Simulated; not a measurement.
# Rh2YSi2, a composed functional: a self-consistent calculation at fixed positions

Program: an electronic-structure code (development build), plane waves with its own PAW datasets. The cell matches entry 1539353 of the Crystallography Open Database, at 0.977 times its volume per atom.

## Input

Lengths are in Å, energies in eV and positions fractional. Keys for the starting density, mixing and convergence are left out.

```yaml
crystal:
  lattice:
    - [0.0, 3.992396, 0.0]
    - [3.992396, 0.0, 0.0]
    - [1.996198, 1.996198, -4.912344]
  atoms:
    - { symbol: Rh, position: [0.75, 0.25, 0.5] }
    - { symbol: Rh, position: [0.25, 0.75, 0.5] }
    - { symbol: "Y", position: [0.0, 0.0, 0.0] }
    - { symbol: Si, position: [0.375, 0.375, 0.25] }
    - { symbol: Si, position: [0.625, 0.625, 0.75] }
kpoints:
  mp_grid: { grid: [3, 3, 3], shift: [0, 0, 0] }
magnetization:
  spin_polarized: false
scf:
  occupations: { method: fermi_dirac }
hamiltonian:
  pseudopotentials: { kind: paw }
  xc: { exchange: pbesol, correlation: pbesol, exx: { coeff: 0.17 } }
basis:
  ecutwfc: 420
```

## Result

The hybrid ran on the mesh above. Its free energy and density were then corrected to a 5×5×4 mesh, by adding the change that a PBEsol run showed between the two meshes.

- Free energy: -17766.7697 eV per cell, -3553.3539 eV per atom (its zero depends on the PAW datasets)
- Valence electrons: 53
- k-points at the start of the run: 6
- Spin: not polarised

Electrons near each atom are the smooth valence density's integral over a sphere (radii in Å: Rh 1.40, Y 1.40, Si 1.40). The spheres may overlap, only waves up to 11 Å⁻¹ are summed, and the values aren't ionic charges.

| Atom | Electrons |
|---|---|
| Rh 1 | 16.76 |
| Rh 2 | 16.76 |
| Y 3 | 8.88 |
| Si 4 | 4.06 |
| Si 5 | 4.06 |

Long-wave Fourier components of the smooth valence density, as its integral over the cell times exp(-iG·r), in electrons:

| h k l | d, Å | Re | Im |
|---|---|---|---|
| 0 0 1 | 4.912 | -20.4 | 0.00 |
| 0 1 0 | 3.699 | 4.03 | 0.00 |
| 0 1 1 | 3.699 | 4.03 | 0.00 |
| 1 0 0 | 3.699 | 4.03 | 0.00 |
| 1 0 1 | 3.699 | 4.03 | 0.00 |
| 1 1 1 | 2.823 | -13.8 | 0.00 |
| 1 -1 0 | 2.823 | -13.8 | 0.00 |
| 0 1 2 | 2.532 | 5.00 | 0.00 |
| 0 1 -1 | 2.532 | 5.00 | 0.00 |
| 1 0 2 | 2.532 | 5.00 | 0.00 |
| 1 0 -1 | 2.532 | 5.00 | 0.00 |
| 0 0 2 | 2.456 | 20.4 | 0.00 |
| 1 1 0 | 2.448 | 21.4 | 0.00 |
| 1 1 2 | 2.448 | 21.4 | 0.00 |

This state isn't known to be the ground state.
